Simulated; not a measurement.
# Cu4I2, HSE06: a self-consistent calculation at fixed positions

Program: an electronic-structure code (development build), plane waves with its own PAW datasets. The cell is a known structure type with other elements put in, at an estimated volume. It was generated, and needn't be a real material.

## Input

Lengths are in Å, energies in eV and positions fractional. Keys for the starting density, mixing and convergence are left out.

```yaml
crystal:
  lattice:
    - [4.429528, 0.0, 0.0]
    - [0.0, 7.234896, 0.0]
    - [-1.476182, 0.0, 8.353299]
  atoms:
    - { symbol: Cu, position: [0.5, 0.0, 0.5] }
    - { symbol: Cu, position: [0.5, 0.5, 0.5] }
    - { symbol: I, position: [0.25, 0.25, 0.25] }
    - { symbol: I, position: [0.75, 0.75, 0.75] }
    - { symbol: Cu, position: [0.875, 0.375, 0.875] }
    - { symbol: Cu, position: [0.125, 0.875, 0.125] }
kpoints:
  mp_grid: { grid: [3, 2, 1], shift: [0, 0, 0] }
magnetization:
  spin_polarized: false
scf:
  occupations: { method: fermi_dirac }
hamiltonian:
  pseudopotentials: { kind: paw }
  xc: hse06
basis:
  ecutwfc: 420
```

## Result

The hybrid ran on the mesh above. Its free energy and density were then corrected to a 4×3×2 mesh, by adding the change that a PBE run showed between the two meshes.

- Free energy: -41526.1930 eV per cell, -6921.0322 eV per atom (its zero depends on the PAW datasets)
- Valence electrons: 110
- k-points at the start of the run: 4
- Spin: not polarised

Electrons near each atom are the smooth valence density's integral over a sphere (radii in Å: Cu 1.40, I 1.40). The spheres may overlap, only waves up to 11 Å⁻¹ are summed, and the values aren't ionic charges.

| Atom | Electrons |
|---|---|
| Cu 1 | 17.95 |
| Cu 2 | 17.95 |
| I 3 | 15.01 |
| I 4 | 15.01 |
| Cu 5 | 17.92 |
| Cu 6 | 17.92 |

Long-wave Fourier components of the smooth valence density, as its integral over the cell times exp(-iG·r), in electrons:

| h k l | d, Å | Re | Im |
|---|---|---|---|
| 0 0 1 | 8.353 | -10.6 | 0.00 |
| 0 1 1 | 5.469 | -11.2 | -17.3 |
| 0 1 -1 | 5.469 | 11.2 | 17.3 |
| 1 0 0 | 4.362 | -9.71 | 0.00 |
| 0 0 2 | 4.177 | 7.14 | 0.00 |
| 1 0 -1 | 4.176 | 90.7 | 0.00 |
| 1 1 0 | 3.736 | -7.88 | -15.9 |
| 1 -1 0 | 3.736 | 7.88 | -15.9 |
| 0 2 0 | 3.617 | 8.00 | 31.3 |
| 0 1 2 | 3.617 | 22.2 | -22.1 |
| 0 1 -2 | 3.617 | -22.2 | 22.1 |
| 1 0 1 | 3.617 | 8.03 | 0.00 |
| 0 2 1 | 3.320 | -30.3 | 21.5 |
| 0 2 -1 | 3.320 | -30.3 | 21.5 |

This state isn't known to be the ground state.
